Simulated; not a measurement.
# Cl2Ag5S4P, PBE: a self-consistent calculation at fixed positions

Program: an electronic-structure code (development build), plane waves with its own PAW datasets. The cell matches entry 1509917 of the Crystallography Open Database, at 0.991 times its volume per atom.

## Input

Lengths are in Å, energies in eV and positions fractional. Keys for the starting density, mixing and convergence are left out.

```yaml
crystal:
  lattice:
    - [-7.385771, 0.0, 0.0]
    - [0.0, 0.0, 6.23838]
    - [0.0, 5.554032, 3.11919]
  atoms:
    - { symbol: Cl, position: [0.5, 0.29, 0.6536] }
    - { symbol: Cl, position: [0.5, 0.9436, 0.3464] }
    - { symbol: Ag, position: [0.7792, 0.68167, 0.38202] }
    - { symbol: Ag, position: [0.2208, 0.06369, 0.61798] }
    - { symbol: Ag, position: [0.2208, 0.68167, 0.38202] }
    - { symbol: Ag, position: [0.7792, 0.06369, 0.61798] }
    - { symbol: S, position: [0.0, 0.11184, 0.29612] }
    - { symbol: S, position: [0.0, 0.40796, 0.70388] }
    - { symbol: Ag, position: [0.5, 0.40207, 0.0] }
    - { symbol: S, position: [0.7723, 0.6499, 0.0] }
    - { symbol: S, position: [0.2277, 0.6499, 0.0] }
    - { symbol: P, position: [0.0, 0.4602, 0.0] }
kpoints:
  mp_grid: { grid: [3, 4, 3], shift: [0.0, 0.0, 0.0] }
magnetization:
  spin_polarized: false
scf:
  occupations: { method: fermi_dirac }
  lower_state_search: "off"
hamiltonian:
  pseudopotentials: { kind: paw }
  xc: pbe
basis:
  ecutwfc: 420
```

## Result

- Free energy: -44479.0081 eV per cell, -3706.5840 eV per atom (its zero depends on the PAW datasets)
- Energy extrapolated to zero smearing: -44479.0079 eV per cell
- Valence electrons: 138
- k-points at the start of the run: 14
- Spin: not polarised

Electrons near each atom are the smooth valence density's integral over a sphere (radii in Å: Cl 1.28, Ag 1.40, S 1.32, P 1.39). The spheres may overlap, only waves up to 11 Å⁻¹ are summed, and the values aren't ionic charges.

| Atom | Electrons |
|---|---|
| Cl 1 | 6.23 |
| Cl 2 | 6.23 |
| Ag 3 | 17.98 |
| Ag 4 | 17.99 |
| Ag 5 | 17.98 |
| Ag 6 | 17.99 |
| S 7 | 5.48 |
| S 8 | 5.48 |
| Ag 9 | 17.98 |
| S 10 | 5.51 |
| S 11 | 5.51 |
| P 12 | 5.51 |

Long-wave Fourier components of the smooth valence density, as its integral over the cell times exp(-iG·r), in electrons:

| h k l | d, Å | Re | Im |
|---|---|---|---|
| 1 0 0 | 7.386 | -1.26 | 0.00 |
| 0 0 1 | 5.554 | -28.7 | 0.00 |
| 0 1 0 | 5.439 | -2.09 | 5.17 |
| 0 1 1 | 5.439 | -2.09 | 5.17 |
| 1 0 1 | 4.439 | -16.2 | 0.00 |
| 1 0 -1 | 4.439 | -16.2 | 0.00 |
| 1 1 0 | 4.380 | 8.21 | 10.4 |
| 1 1 1 | 4.380 | 8.21 | 10.4 |
| 1 -1 0 | 4.380 | 8.21 | -10.4 |
| 1 -1 -1 | 4.380 | 8.21 | -10.4 |
| 2 0 0 | 3.693 | -27.6 | 0.00 |
| 0 1 -1 | 3.184 | -54.0 | -26.9 |
| 0 1 2 | 3.184 | -54.0 | -26.9 |
| 0 2 1 | 3.119 | -1.99 | 53.1 |

This state isn't known to be the ground state.
